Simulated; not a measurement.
# P3Sn4, BLYP: a self-consistent calculation at fixed positions

Program: an electronic-structure code (development build), plane waves with its own PAW datasets. The cell is a known structure type with other elements put in, then strained and with its atoms displaced. It was generated, and needn't be a real material.

## Input

Lengths are in Å, energies in eV and positions fractional. Keys for the starting density, mixing and convergence are left out.

```yaml
crystal:
  lattice:
    - [0.655905, -3.892139, 0.001812]
    - [0.005412, 2.004355, -3.418403]
    - [11.871916, 0.017668, -0.008411]
  atoms:
    - { symbol: P, position: [0.997743, 0.982783, 0.000952] }
    - { symbol: Sn, position: [0.722542, 0.846571, 0.428084] }
    - { symbol: Sn, position: [0.30319, 0.153364, 0.575432] }
    - { symbol: Sn, position: [0.441825, 0.733813, 0.856119] }
    - { symbol: Sn, position: [0.599396, 0.301085, 0.138282] }
    - { symbol: P, position: [0.149464, 0.56963, 0.282037] }
    - { symbol: P, position: [0.868066, 0.431324, 0.717378] }
kpoints:
  mp_grid: { grid: [5, 5, 2], shift: [0.5, 0.0, 0.5] }
magnetization:
  spin_polarized: false
scf:
  occupations: { method: fermi_dirac }
  lower_state_search: "off"
hamiltonian:
  pseudopotentials: { kind: paw }
  xc: blyp
basis:
  ecutwfc: 420
```

## Result

- Free energy: -26440.1357 eV per cell, -3777.1622 eV per atom (its zero depends on the PAW datasets)
- Energy extrapolated to zero smearing: -26440.0939 eV per cell
- Valence electrons: 71
- k-points at the start of the run: 25
- Spin: not polarised

Electrons near each atom are the smooth valence density's integral over a sphere (radii in Å: P 1.39, Sn 1.40). The spheres may overlap, only waves up to 11 Å⁻¹ are summed, and the values aren't ionic charges.

| Atom | Electrons |
|---|---|
| P 1 | 4.45 |
| Sn 2 | 12.31 |
| Sn 3 | 12.33 |
| Sn 4 | 12.18 |
| Sn 5 | 12.19 |
| P 6 | 4.39 |
| P 7 | 4.44 |

Long-wave Fourier components of the smooth valence density, as its integral over the cell times exp(-iG·r), in electrons:

| h k l | d, Å | Re | Im |
|---|---|---|---|
| 0 0 1 | 11.652 | -4.23 | 0.52 |
| 0 0 2 | 5.826 | 6.23 | -0.55 |
| 0 0 3 | 3.884 | -15.0 | -0.82 |
| 0 1 0 | 3.417 | 4.67 | 0.67 |
| 1 -1 0 | 3.408 | 4.86 | -0.85 |
| 1 0 1 | 3.404 | 6.66 | -0.47 |
| 0 1 1 | 3.371 | -13.4 | 1.70 |
| 1 -1 1 | 3.359 | -15.8 | 0.08 |
| 1 0 0 | 3.357 | -14.9 | 2.26 |
| 0 1 -1 | 3.195 | -3.31 | -1.26 |
| 1 -1 -1 | 3.190 | -5.01 | 0.61 |
| 1 0 2 | 3.185 | -3.91 | 0.65 |
| 0 1 2 | 3.084 | -15.9 | 1.45 |
| 1 0 -1 | 3.073 | -14.3 | 2.38 |

This state isn't known to be the ground state.
